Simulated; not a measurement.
# TeRb2F6, r2SCAN: a self-consistent calculation at fixed positions

Program: an electronic-structure code (development build), plane waves with its own PAW datasets. The cell is a known structure type with other elements put in, then strained and with its atoms displaced. It was generated, and needn't be a real material.

## Input

Lengths are in Å, energies in eV and positions fractional. Keys for the starting density, mixing and convergence are left out.

```yaml
crystal:
  lattice:
    - [-0.068377, 4.473097, 4.501702]
    - [4.499386, -0.099294, 4.532619]
    - [4.426371, 4.431, -0.02628]
  atoms:
    - { symbol: Te, position: [0.02607, 0.976774, 0.012504] }
    - { symbol: Rb, position: [0.266793, 0.263206, 0.270888] }
    - { symbol: Rb, position: [0.751222, 0.763105, 0.729833] }
    - { symbol: F, position: [0.753091, 0.228881, 0.244962] }
    - { symbol: F, position: [0.251789, 0.770653, 0.255726] }
    - { symbol: F, position: [0.258041, 0.777868, 0.747062] }
    - { symbol: F, position: [0.739251, 0.264696, 0.755421] }
    - { symbol: F, position: [0.215586, 0.242455, 0.740249] }
    - { symbol: F, position: [0.756602, 0.741851, 0.241882] }
kpoints:
  mp_grid: { grid: [4, 4, 4], shift: [0.5, 0.5, 0.5] }
magnetization:
  spin_polarized: false
scf:
  occupations: { method: fermi_dirac }
  lower_state_search: "off"
hamiltonian:
  pseudopotentials: { kind: paw }
  xc: r2scan
basis:
  ecutwfc: 500
```

## Result

- Free energy: -18413.7999 eV per cell, -2045.9778 eV per atom (its zero depends on the PAW datasets)
- Energy extrapolated to zero smearing: -18413.7999 eV per cell
- Valence electrons: 76
- k-points at the start of the run: 32
- Spin: not polarised

Electrons near each atom are the smooth valence density's integral over a sphere (radii in Å: Te 1.40, Rb 1.40, F 0.96). The spheres may overlap, only waves up to 11 Å⁻¹ are summed, and the values aren't ionic charges.

| Atom | Electrons |
|---|---|
| Te 1 | 13.74 |
| Rb 2 | 7.45 |
| Rb 3 | 7.44 |
| F 4 | 6.66 |
| F 5 | 6.67 |
| F 6 | 6.68 |
| F 7 | 6.63 |
| F 8 | 6.69 |
| F 9 | 6.64 |

Long-wave Fourier components of the smooth valence density, as its integral over the cell times exp(-iG·r), in electrons:

| h k l | d, Å | Re | Im |
|---|---|---|---|
| 0 1 0 | 5.285 | 14.6 | 1.66 |
| 1 0 0 | 5.238 | 12.6 | -1.63 |
| 0 0 1 | 5.172 | 10.7 | -0.97 |
| 1 1 1 | 5.132 | 17.9 | -1.01 |
| 1 1 0 | 4.530 | 12.6 | -1.99 |
| 1 0 1 | 4.500 | 12.0 | -0.34 |
| 0 1 1 | 4.495 | 12.6 | 1.24 |
| 1 -1 0 | 3.231 | 7.01 | -3.72 |
| 0 1 -1 | 3.213 | 6.81 | 1.88 |
| 1 2 1 | 3.192 | 7.64 | -6.20 |
| 1 0 -1 | 3.190 | 7.22 | -0.21 |
| 2 1 1 | 3.172 | 7.12 | -6.91 |
| 1 1 2 | 3.131 | 6.26 | 1.69 |
| 1 -1 1 | 2.748 | 6.75 | -3.40 |

This state isn't known to be the ground state.
